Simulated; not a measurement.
# GeFe, a composed functional: a self-consistent calculation at fixed positions

Program: an electronic-structure code (development build), plane waves with its own PAW datasets. The cell is a known structure type with other elements put in, at an estimated volume. It was generated, and needn't be a real material.

## Input

Lengths are in Å, energies in eV and positions fractional. Keys for the starting density, mixing and convergence are left out.

```yaml
crystal:
  lattice:
    - [3.087582, 0.0, 0.0]
    - [0.0, 3.087582, 0.0]
    - [0.0, 0.0, 3.087582]
  atoms:
    - { symbol: Ge, position: [0.5, 0.5, 0.5] }
    - { symbol: Fe, position: [0.0, 0.0, 0.0] }
kpoints:
  mp_grid: { grid: [6, 6, 6], shift: [0.0, 0.0, 0.0] }
magnetization:
  spin_polarized: false
scf:
  occupations: { method: fermi_dirac }
  lower_state_search: "off"
hamiltonian:
  pseudopotentials: { kind: paw }
  xc:
    exchange: { pbe: { weight: 1.0, kappa: 1.216, mu: 0.1215 } }
    correlation: { pbe: { weight: 1.0, beta: 0.0418 } }
basis:
  ecutwfc: 420
```

## Result

- Free energy: -8705.0984 eV per cell, -4352.5492 eV per atom (its zero depends on the PAW datasets)
- Energy extrapolated to zero smearing: -8705.0767 eV per cell
- Valence electrons: 30
- k-points at the start of the run: 20
- Spin: not polarised

Electrons near each atom are the smooth valence density's integral over a sphere (radii in Å: Ge 1.40, Fe 1.40). The spheres may overlap, only waves up to 11 Å⁻¹ are summed, and the values aren't ionic charges.

| Atom | Electrons |
|---|---|
| Ge 1 | 13.00 |
| Fe 2 | 15.49 |

Long-wave Fourier components of the smooth valence density, as its integral over the cell times exp(-iG·r), in electrons:

| h k l | d, Å | Re | Im |
|---|---|---|---|
| 0 0 1 | 3.088 | 1.85 | 0.00 |
| 0 1 0 | 3.088 | 1.85 | 0.00 |
| 1 0 0 | 3.088 | 1.85 | 0.00 |
| 0 1 1 | 2.183 | 16.9 | 0.00 |
| 0 1 -1 | 2.183 | 16.9 | 0.00 |
| 1 0 1 | 2.183 | 16.9 | 0.00 |
| 1 0 -1 | 2.183 | 16.9 | 0.00 |
| 1 1 0 | 2.183 | 16.9 | 0.00 |
| 1 -1 0 | 2.183 | 16.9 | 0.00 |
| 1 1 1 | 1.783 | 0.83 | 0.00 |
| 1 1 -1 | 1.783 | 0.83 | 0.00 |
| 1 -1 1 | 1.783 | 0.83 | 0.00 |
| 1 -1 -1 | 1.783 | 0.83 | 0.00 |
| 0 0 2 | 1.544 | 12.0 | 0.00 |

This state isn't known to be the ground state.
